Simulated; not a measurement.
# Bi6Ge10, PBE: a self-consistent calculation at fixed positions

Program: an electronic-structure code (development build), plane waves with its own PAW datasets. The cell is a known structure type with other elements put in, at an estimated volume. It was generated, and needn't be a real material.

## Input

Lengths are in Å, energies in eV and positions fractional. Keys for the starting density, mixing and convergence are left out.

```yaml
crystal:
  lattice:
    - [0.0, 7.986769, 0.0]
    - [7.986769, 0.0, 0.0]
    - [3.993384, 3.993384, -5.926062]
  atoms:
    - { symbol: Bi, position: [0.8448, 0.3448, 0.0] }
    - { symbol: Bi, position: [0.3448, 0.1552, 0.0] }
    - { symbol: Bi, position: [0.1552, 0.6552, 0.0] }
    - { symbol: Bi, position: [0.6552, 0.8448, 0.0] }
    - { symbol: Ge, position: [0.8103, 0.3103, 0.67] }
    - { symbol: Ge, position: [0.3103, 0.5197, 0.67] }
    - { symbol: Ge, position: [0.5197, 0.0197, 0.67] }
    - { symbol: Ge, position: [0.0197, 0.8103, 0.67] }
    - { symbol: Ge, position: [0.6897, 0.4803, 0.33] }
    - { symbol: Ge, position: [0.1897, 0.6897, 0.33] }
    - { symbol: Ge, position: [0.9803, 0.1897, 0.33] }
    - { symbol: Ge, position: [0.4803, 0.9803, 0.33] }
    - { symbol: Ge, position: [0.0, 0.0, 0.0] }
    - { symbol: Ge, position: [0.5, 0.5, 0.0] }
    - { symbol: Bi, position: [0.25, 0.25, 0.5] }
    - { symbol: Bi, position: [0.75, 0.75, 0.5] }
kpoints:
  mp_grid: { grid: [3, 3, 3], shift: [0.0, 0.0, 0.0] }
magnetization:
  spin_polarized: false
scf:
  occupations: { method: fermi_dirac }
  lower_state_search: "off"
hamiltonian:
  pseudopotentials: { kind: paw }
  xc: pbe
basis:
  ecutwfc: 420
```

## Result

- Free energy: -117324.6798 eV per cell, -7332.7925 eV per atom (its zero depends on the PAW datasets)
- Energy extrapolated to zero smearing: -117324.5569 eV per cell
- Valence electrons: 230
- k-points at the start of the run: 6
- Spin: not polarised

Electrons near each atom are the smooth valence density's integral over a sphere (radii in Å: Bi 1.40, Ge 1.40). The spheres may overlap, only waves up to 11 Å⁻¹ are summed, and the values aren't ionic charges.

| Atom | Electrons |
|---|---|
| Bi 1 | 12.88 |
| Bi 2 | 12.88 |
| Bi 3 | 12.88 |
| Bi 4 | 12.88 |
| Ge 5 | 12.67 |
| Ge 6 | 12.67 |
| Ge 7 | 12.67 |
| Ge 8 | 12.67 |
| Ge 9 | 12.67 |
| Ge 10 | 12.67 |
| Ge 11 | 12.67 |
| Ge 12 | 12.67 |
| Ge 13 | 12.74 |
| Ge 14 | 12.74 |
| Bi 15 | 12.78 |
| Bi 16 | 12.78 |

Long-wave Fourier components of the smooth valence density, as its integral over the cell times exp(-iG·r), in electrons:

| h k l | d, Å | Re | Im |
|---|---|---|---|
| 0 0 1 | 5.926 | 1.73 | 0.00 |
| 1 1 1 | 5.647 | -3.21 | 0.00 |
| 1 -1 0 | 5.647 | -3.21 | 0.00 |
| 1 1 0 | 4.088 | 4.88 | 0.00 |
| 1 1 2 | 4.088 | 4.88 | 0.00 |
| 1 -1 1 | 4.088 | 4.88 | 0.00 |
| 1 -1 -1 | 4.088 | 4.88 | 0.00 |
| 0 2 1 | 3.993 | 5.03 | 0.00 |
| 2 0 1 | 3.993 | 5.03 | 0.00 |
| 1 2 1 | 3.420 | 4.60 | 0.00 |
| 1 -2 0 | 3.420 | -4.60 | 0.00 |
| 1 -2 -1 | 3.420 | -4.60 | 0.00 |
| 2 1 1 | 3.420 | -4.60 | 0.00 |
| 2 -1 0 | 3.420 | 4.60 | 0.00 |

This state isn't known to be the ground state.
